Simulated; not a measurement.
# Zr4Ru8, r2SCAN with spin-orbit coupling: a self-consistent calculation at fixed positions

Program: an electronic-structure code (development build), plane waves with its own PAW datasets. The cell is a known structure type with other elements put in, then strained and with its atoms displaced. It was generated, and needn't be a real material.

## Input

Lengths are in Å, energies in eV and positions fractional. Keys for the starting density, mixing and convergence are left out.

```yaml
crystal:
  lattice:
    - [5.201628, -0.043554, -0.060103]
    - [-2.638533, 4.446245, 0.05677]
    - [-0.098169, 0.050392, 8.701153]
  atoms:
    - { symbol: Zr, position: [0.322665, 0.660828, 0.068024] }
    - { symbol: Zr, position: [0.681552, 0.33688, 0.549833] }
    - { symbol: Zr, position: [0.335408, 0.66139, 0.430357] }
    - { symbol: Zr, position: [0.673968, 0.339849, 0.935647] }
    - { symbol: Ru, position: [0.844674, 0.65675, 0.253781] }
    - { symbol: Ru, position: [0.160784, 0.84354, 0.739331] }
    - { symbol: Ru, position: [0.339527, 0.173606, 0.254364] }
    - { symbol: Ru, position: [0.162696, 0.342654, 0.753728] }
    - { symbol: Ru, position: [0.841853, 0.170469, 0.247301] }
    - { symbol: Ru, position: [0.654447, 0.823177, 0.746235] }
    - { symbol: Ru, position: [0.010661, 0.999973, 0.996388] }
    - { symbol: Ru, position: [0.020364, 0.006708, 0.502364] }
kpoints:
  mp_grid: { grid: [4, 4, 2], shift: [0.0, 0.0, 0.5] }
magnetization:
  noncollinear: true
  spin_orbit: true
scf:
  occupations: { method: fermi_dirac }
hamiltonian:
  pseudopotentials: { kind: paw_fr }
  xc: r2scan
basis:
  ecutwfc: 500
```

## Result

- Free energy: -63838.2831 eV per cell, -5319.8569 eV per atom (its zero depends on the PAW datasets)
- Energy extrapolated to zero smearing: -63838.0575 eV per cell
- Valence electrons: 176
- k-points at the start of the run: 16
- Spin: spinor wavefunctions, with every site's spin moment under 0.01 μB

Electrons near each atom are the smooth valence density's integral over a sphere (radii in Å: Zr 1.40, Ru 1.40). The spheres may overlap, only waves up to 11 Å⁻¹ are summed, and the values aren't ionic charges.

| Atom | Electrons |
|---|---|
| Zr 1 | 9.97 |
| Zr 2 | 9.99 |
| Zr 3 | 10.00 |
| Zr 4 | 9.94 |
| Ru 5 | 15.42 |
| Ru 6 | 15.42 |
| Ru 7 | 15.43 |
| Ru 8 | 15.40 |
| Ru 9 | 15.40 |
| Ru 10 | 15.36 |
| Ru 11 | 15.31 |
| Ru 12 | 15.41 |

Long-wave Fourier components of the smooth valence density, as the integral over the cell of the density times exp(-iG·r), in electrons:

| h k l | d, Å | Re | Im |
|---|---|---|---|
| 0 0 1 | 8.699 | -1.83 | -0.96 |
| 1 -1 0 | 4.516 | 19.4 | -2.08 |
| 1 0 0 | 4.451 | 23.0 | -2.81 |
| 0 1 0 | 4.424 | 17.9 | -1.05 |
| 0 0 2 | 4.349 | -26.4 | 0.64 |
| 1 -1 -1 | 4.051 | 10.8 | -0.53 |
| 1 0 -1 | 3.984 | -9.19 | 0.33 |
| 1 -1 1 | 3.967 | -10.7 | 3.29 |
| 0 1 1 | 3.962 | -12.1 | 1.26 |
| 1 0 1 | 3.941 | 9.89 | 0.58 |
| 0 1 -1 | 3.925 | 10.8 | -2.17 |
| 1 -1 -2 | 3.174 | 1.38 | -3.47 |
| 1 0 -2 | 3.132 | 2.37 | 0.97 |
| 0 1 2 | 3.119 | 4.99 | -2.83 |

This state isn't known to be the ground state.
